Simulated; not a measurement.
# Si2Li2Ga2, a composed functional: a self-consistent calculation at fixed positions

Program: an electronic-structure code (development build), plane waves with its own PAW datasets. The cell is a slab in vacuum. It was generated, and needn't be a real material.

## Input

Lengths are in Å, energies in eV and positions fractional. Keys for the starting density, mixing and convergence are left out.

```yaml
crystal:
  lattice:
    - [4.166316, 0.0, 0.0]
    - [2.242851, -3.839269, 0.0]
    - [0.0, 0.0, 23.5302765]
  atoms:
    - { symbol: Si, position: [0.536863, 0.572215, 0.36123672] }
    - { symbol: Si, position: [0.874761, 0.945563, 0.52082198] }
    - { symbol: Li, position: [0.226383, 0.238084, 0.4456636] }
    - { symbol: Li, position: [0.603839, 0.608924, 0.60167269] }
    - { symbol: Ga, position: [0.563356, 0.579712, 0.48395288] }
    - { symbol: Ga, position: [0.922337, 0.986179, 0.63876328] }
kpoints:
  mp_grid: { grid: [5, 5, 1], shift: [0.5, 0.5, 0.0] }
magnetization:
  spin_polarized: false
scf:
  occupations: { method: fermi_dirac, width: 0.0567 }
  lower_state_search: "off"
hamiltonian:
  pseudopotentials: { kind: paw }
  xc: { exchange: { slater: 0.79, rpbe: 0.21 }, correlation: lda }
efield:
  axis: 3
  dipole_correction: true
basis:
  ecutwfc: 420
```

## Result

- Free energy: -9101.1469 eV per cell, -1516.8578 eV per atom (its zero depends on the PAW datasets)
- Energy extrapolated to zero smearing: -9101.1252 eV per cell
- Valence electrons: 40
- k-points at the start of the run: 13
- Spin: not polarised

Electrons near each atom are the smooth valence density's integral over a sphere (radii in Å: Si 1.40, Li 1.40, Ga 1.40). The spheres may overlap, only waves up to 11 Å⁻¹ are summed, and the values aren't ionic charges.

| Atom | Electrons |
|---|---|
| Si 1 | 2.58 |
| Si 2 | 3.09 |
| Li 3 | 2.64 |
| Li 4 | 2.63 |
| Ga 5 | 12.05 |
| Ga 6 | 11.70 |

Long-wave Fourier components of the smooth valence density, as its integral over the cell times exp(-iG·r), in electrons:

| h k l | d, Å | Re | Im |
|---|---|---|---|
| 0 0 1 | 23.530 | -32.7 | 6.86 |
| 0 0 2 | 11.765 | 16.1 | -8.15 |
| 0 0 3 | 7.843 | -1.89 | 2.33 |
| 0 0 4 | 5.883 | -1.83 | 7.15 |
| 0 0 5 | 4.706 | -4.36 | -14.3 |
| 0 0 6 | 3.922 | 13.1 | 15.1 |
| 0 1 0 | 3.839 | -0.11 | 6.39 |
| 0 1 1 | 3.789 | 1.69 | 3.32 |
| 0 1 -1 | 3.789 | 3.95 | -14.6 |
| 1 1 0 | 3.725 | 15.2 | -4.30 |
| 1 1 1 | 3.679 | -16.5 | 11.3 |
| 1 1 -1 | 3.679 | -6.77 | -0.47 |
| 0 1 2 | 3.650 | -7.05 | -7.86 |
| 0 1 -2 | 3.650 | -10.7 | 15.6 |

This state isn't known to be the ground state.
